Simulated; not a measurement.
# Tm2Lu2Se6, PBE: a self-consistent calculation at fixed positions

Program: an electronic-structure code (development build), plane waves with its own PAW datasets. The cell is a known structure type with other elements put in, then strained and with its atoms displaced. It was generated, and needn't be a real material.

## Input

Lengths are in Å, energies in eV and positions fractional. Keys for the starting density, mixing and convergence are left out.

```yaml
crystal:
  lattice:
    - [4.019388, 0.049957, -0.014621]
    - [1.928645, -6.603132, -0.124757]
    - [0.036011, -0.178303, -9.82107]
  atoms:
    - { symbol: Tm, position: [0.733254, 0.498589, 0.757193] }
    - { symbol: Tm, position: [0.23481, 0.497007, 0.258757] }
    - { symbol: Lu, position: [0.990359, 0.989615, 0.998179] }
    - { symbol: Lu, position: [0.036629, 0.003866, 0.495553] }
    - { symbol: Se, position: [0.365684, 0.281576, 0.938389] }
    - { symbol: Se, position: [0.643321, 0.710246, 0.425969] }
    - { symbol: Se, position: [0.65827, 0.706661, 0.069494] }
    - { symbol: Se, position: [0.356532, 0.286235, 0.556826] }
    - { symbol: Se, position: [0.07615, 0.819238, 0.756392] }
    - { symbol: Se, position: [0.917858, 0.165221, 0.239455] }
kpoints:
  mp_grid: { grid: [5, 3, 2], shift: [0.0, 0.0, 0.0] }
magnetization:
  spin_polarized: false
scf:
  occupations: { method: fermi_dirac }
  lower_state_search: "off"
hamiltonian:
  pseudopotentials: { kind: paw }
  xc: pbe
basis:
  ecutwfc: 420
```

## Result

- Free energy: -88118.5092 eV per cell, -8811.8509 eV per atom (its zero depends on the PAW datasets)
- Energy extrapolated to zero smearing: -88118.0427 eV per cell
- Valence electrons: 192
- k-points at the start of the run: 16
- Spin: not polarised

Electrons near each atom are the smooth valence density's integral over a sphere (radii in Å: Tm 1.40, Lu 1.40, Se 1.40). The spheres may overlap, only waves up to 11 Å⁻¹ are summed, and the values aren't ionic charges.

| Atom | Electrons |
|---|---|
| Tm 1 | 20.70 |
| Tm 2 | 20.72 |
| Lu 3 | 22.88 |
| Lu 4 | 22.82 |
| Se 5 | 15.06 |
| Se 6 | 15.01 |
| Se 7 | 15.05 |
| Se 8 | 15.06 |
| Se 9 | 15.13 |
| Se 10 | 15.13 |

Long-wave Fourier components of the smooth valence density, as its integral over the cell times exp(-iG·r), in electrons:

| h k l | d, Å | Re | Im |
|---|---|---|---|
| 0 0 1 | 9.816 | 1.46 | -2.59 |
| 0 1 0 | 6.623 | 3.62 | 0.68 |
| 0 1 1 | 5.584 | -2.33 | 1.27 |
| 0 1 -1 | 5.401 | 4.25 | 2.40 |
| 0 0 2 | 4.908 | 13.5 | 5.94 |
| 0 1 2 | 4.013 | 53.0 | -4.69 |
| 0 1 -2 | 3.877 | 56.7 | -0.13 |
| 1 0 0 | 3.872 | 29.3 | -1.74 |
| 1 1 0 | 3.819 | 27.3 | -0.58 |
| 1 0 -1 | 3.606 | 9.19 | 11.7 |
| 1 0 1 | 3.599 | -5.64 | 5.56 |
| 1 1 1 | 3.581 | 6.73 | 9.76 |
| 1 1 -1 | 3.538 | -3.95 | 1.74 |
| 0 2 0 | 3.312 | 14.8 | -0.90 |

This state isn't known to be the ground state.
